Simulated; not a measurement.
# Eu2Rh2Cl2C, PBE: a self-consistent calculation at fixed positions

Program: an electronic-structure code (development build), plane waves with its own PAW datasets. The cell is disordered. It was generated, and needn't be a real material.

## Input

Lengths are in Å, energies in eV and positions fractional. Keys for the starting density, mixing and convergence are left out.

```yaml
crystal:
  lattice:
    - [6.581405, -0.528556, 0.153239]
    - [0.166956, 4.632712, -0.583404]
    - [-0.739804, -0.82739, 5.252263]
  atoms:
    - { symbol: Eu, position: [0.716248, 0.41849, 0.87843] }
    - { symbol: Eu, position: [0.511545, 0.027685, 0.260104] }
    - { symbol: Rh, position: [0.887051, 0.676072, 0.463183] }
    - { symbol: Rh, position: [0.306437, 0.729173, 0.634127] }
    - { symbol: Cl, position: [0.049853, 0.045201, 0.890191] }
    - { symbol: Cl, position: [0.114716, 0.242316, 0.337846] }
    - { symbol: C, position: [0.256661, 0.5355, 0.992783] }
kpoints:
  mp_grid: { grid: [3, 4, 4], shift: [0.0, 0.0, 0.0] }
magnetization:
  spin_polarized: false
scf:
  occupations: { method: fermi_dirac }
  lower_state_search: "off"
hamiltonian:
  pseudopotentials: { kind: paw }
  xc: pbe
basis:
  ecutwfc: 420
```

## Result

- Free energy: -32730.8227 eV per cell, -4675.8318 eV per atom (its zero depends on the PAW datasets)
- Energy extrapolated to zero smearing: -32729.9466 eV per cell
- Valence electrons: 86
- k-points at the start of the run: 26
- Spin: not polarised

Electrons near each atom are the smooth valence density's integral over a sphere (radii in Å: Eu 1.40, Rh 1.40, Cl 1.28, C 1.06). The spheres may overlap, only waves up to 11 Å⁻¹ are summed, and the values aren't ionic charges.

| Atom | Electrons |
|---|---|
| Eu 1 | 14.71 |
| Eu 2 | 14.71 |
| Rh 3 | 16.00 |
| Rh 4 | 15.94 |
| Cl 5 | 6.27 |
| Cl 6 | 6.26 |
| C 7 | 3.13 |

Long-wave Fourier components of the smooth valence density, as its integral over the cell times exp(-iG·r), in electrons:

| h k l | d, Å | Re | Im |
|---|---|---|---|
| 1 0 0 | 6.549 | -1.30 | 1.58 |
| 0 0 1 | 5.116 | -10.1 | 2.28 |
| 0 1 0 | 4.472 | -4.49 | 11.6 |
| 1 0 -1 | 4.290 | -8.61 | 1.41 |
| 0 1 -1 | 3.979 | 7.13 | -5.64 |
| 1 -1 0 | 3.836 | -15.7 | -12.7 |
| 1 0 1 | 3.815 | -3.78 | 9.58 |
| 1 1 0 | 3.564 | -1.19 | -6.85 |
| 1 1 -1 | 3.436 | 3.65 | -36.9 |
| 1 -1 1 | 3.366 | 5.11 | 1.13 |
| 2 0 0 | 3.275 | -4.91 | 7.16 |
| 0 1 1 | 2.971 | -7.13 | -31.1 |
| 2 0 -1 | 2.922 | -0.19 | 3.33 |
| 1 -1 -1 | 2.840 | 1.90 | 0.98 |

This state isn't known to be the ground state.
